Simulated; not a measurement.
# CdAg2, r2SCAN: a self-consistent calculation at fixed positions

Program: an electronic-structure code (development build), plane waves with its own PAW datasets. The cell is a known structure type with other elements put in, at an estimated volume, with no exact symmetry. It was generated, and needn't be a real material.

## Input

Lengths are in Å, energies in eV and positions fractional. Keys for the starting density, mixing and convergence are left out.

```yaml
crystal:
  lattice:
    - [2.35667078, 4.0721615, 0.00305961]
    - [-2.37767326, 4.08428654, -0.00404234]
    - [0.00492462, -0.0003929, 3.27614295]
  atoms:
    - { symbol: Cd, position: [0.97925, 0.052873, 0.955114] }
    - { symbol: Ag, position: [0.333496, 0.345473, 0.512337] }
    - { symbol: Ag, position: [0.687239, 0.675962, 0.500833] }
kpoints:
  mp_grid: { grid: [5, 5, 6], shift: [0.5, 0.5, 0.0] }
magnetization:
  spin_polarized: false
scf:
  occupations: { method: fermi_dirac }
  lower_state_search: "off"
hamiltonian:
  pseudopotentials: { kind: paw }
  xc: r2scan
basis:
  ecutwfc: 500
```

## Result

- Free energy: -23475.7463 eV per cell, -7825.2488 eV per atom (its zero depends on the PAW datasets)
- Energy extrapolated to zero smearing: -23475.7334 eV per cell
- Valence electrons: 58
- k-points at the start of the run: 76
- Spin: not polarised

Electrons near each atom are the smooth valence density's integral over a sphere (radii in Å: Cd 1.40, Ag 1.40). The spheres may overlap, only waves up to 11 Å⁻¹ are summed, and the values aren't ionic charges.

| Atom | Electrons |
|---|---|
| Cd 1 | 18.62 |
| Ag 2 | 18.04 |
| Ag 3 | 18.04 |

Long-wave Fourier components of the smooth valence density, as its integral over the cell times exp(-iG·r), in electrons:

| h k l | d, Å | Re | Im |
|---|---|---|---|
| 0 1 0 | 4.104 | -0.28 | -4.17 |
| 1 0 0 | 4.085 | 2.40 | 2.94 |
| 1 1 0 | 4.078 | -0.81 | -1.00 |
| 0 0 1 | 3.276 | -13.1 | 5.09 |
| 0 1 -1 | 2.564 | 20.3 | -7.15 |
| 1 0 1 | 2.559 | 21.4 | 3.65 |
| 0 1 1 | 2.557 | 23.7 | -1.88 |
| 1 1 -1 | 2.554 | 23.2 | -6.69 |
| 1 1 1 | 2.554 | 23.1 | -1.02 |
| 1 0 -1 | 2.553 | 20.8 | -2.02 |
| 1 -1 0 | 2.367 | 30.4 | 5.00 |
| 1 2 0 | 2.363 | 29.6 | -9.70 |
| 2 1 0 | 2.353 | 30.9 | -4.76 |
| 0 2 0 | 2.052 | -0.79 | -4.78 |

This state isn't known to be the ground state.
